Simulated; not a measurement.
# Si4Hf4Pt4, a composed functional: a self-consistent calculation at fixed positions

Program: an electronic-structure code (development build), plane waves with its own PAW datasets. The cell matches entry 1522277 of the Crystallography Open Database, at 0.977 times its volume per atom.

## Input

Lengths are in Å, energies in eV and positions fractional. Keys for the starting density, mixing and convergence are left out.

```yaml
crystal:
  lattice:
    - [6.49756173, 0.0, 0.0]
    - [0.0, 3.85250148, 0.0]
    - [0.0, 0.0, 7.4470451]
  atoms:
    - { symbol: Si, position: [0.7573, 0.25, 0.6223] }
    - { symbol: Si, position: [0.7427, 0.75, 0.1223] }
    - { symbol: Si, position: [0.2573, 0.25, 0.8777] }
    - { symbol: Si, position: [0.2427, 0.75, 0.3777] }
    - { symbol: Hf, position: [0.0257, 0.25, 0.1779] }
    - { symbol: Hf, position: [0.4743, 0.75, 0.6779] }
    - { symbol: Hf, position: [0.5257, 0.25, 0.3221] }
    - { symbol: Hf, position: [0.9743, 0.75, 0.8221] }
    - { symbol: Pt, position: [0.1448, 0.25, 0.5631] }
    - { symbol: Pt, position: [0.3552, 0.75, 0.0631] }
    - { symbol: Pt, position: [0.6448, 0.25, 0.9369] }
    - { symbol: Pt, position: [0.8552, 0.75, 0.4369] }
kpoints:
  mp_grid: { grid: [3, 5, 3], shift: [0.0, 0.0, 0.0] }
magnetization:
  spin_polarized: false
scf:
  occupations: { method: fermi_dirac }
  lower_state_search: "off"
hamiltonian:
  pseudopotentials: { kind: paw }
  xc: { exchange: r2scan, correlation: pbe }
basis:
  ecutwfc: 500
```

## Result

- Free energy: -115632.9339 eV per cell, -9636.0778 eV per atom (its zero depends on the PAW datasets)
- Energy extrapolated to zero smearing: -115632.9021 eV per cell
- Valence electrons: 192
- k-points at the start of the run: 12
- Spin: not polarised

Electrons near each atom are the smooth valence density's integral over a sphere (radii in Å: Si 1.40, Hf 1.40, Pt 1.40). The spheres may overlap, only waves up to 11 Å⁻¹ are summed, and the values aren't ionic charges.

| Atom | Electrons |
|---|---|
| Si 1 | 4.06 |
| Si 2 | 4.06 |
| Si 3 | 4.06 |
| Si 4 | 4.06 |
| Hf 5 | 24.06 |
| Hf 6 | 24.06 |
| Hf 7 | 24.06 |
| Hf 8 | 24.06 |
| Pt 9 | 17.37 |
| Pt 10 | 17.37 |
| Pt 11 | 17.37 |
| Pt 12 | 17.37 |

Long-wave Fourier components of the smooth valence density, as its integral over the cell times exp(-iG·r), in electrons:

| h k l | d, Å | Re | Im |
|---|---|---|---|
| 1 0 1 | 4.896 | 4.33 | 0.00 |
| 1 0 -1 | 4.896 | 4.33 | 0.00 |
| 0 0 2 | 3.724 | -12.1 | 0.00 |
| 0 1 1 | 3.422 | -44.7 | 0.00 |
| 0 1 -1 | 3.422 | 44.7 | 0.00 |
| 2 0 0 | 3.249 | 52.4 | 0.00 |
| 1 0 2 | 3.231 | -29.9 | 0.00 |
| 1 0 -2 | 3.231 | 29.9 | 0.00 |
| 1 1 1 | 3.028 | 23.8 | 0.00 |
| 1 1 -1 | 3.028 | 23.8 | 0.00 |
| 1 -1 1 | 3.028 | -23.8 | 0.00 |
| 1 -1 -1 | 3.028 | -23.8 | 0.00 |
| 2 0 1 | 2.978 | -3.73 | 0.00 |
| 2 0 -1 | 2.978 | 3.73 | 0.00 |

This state isn't known to be the ground state.
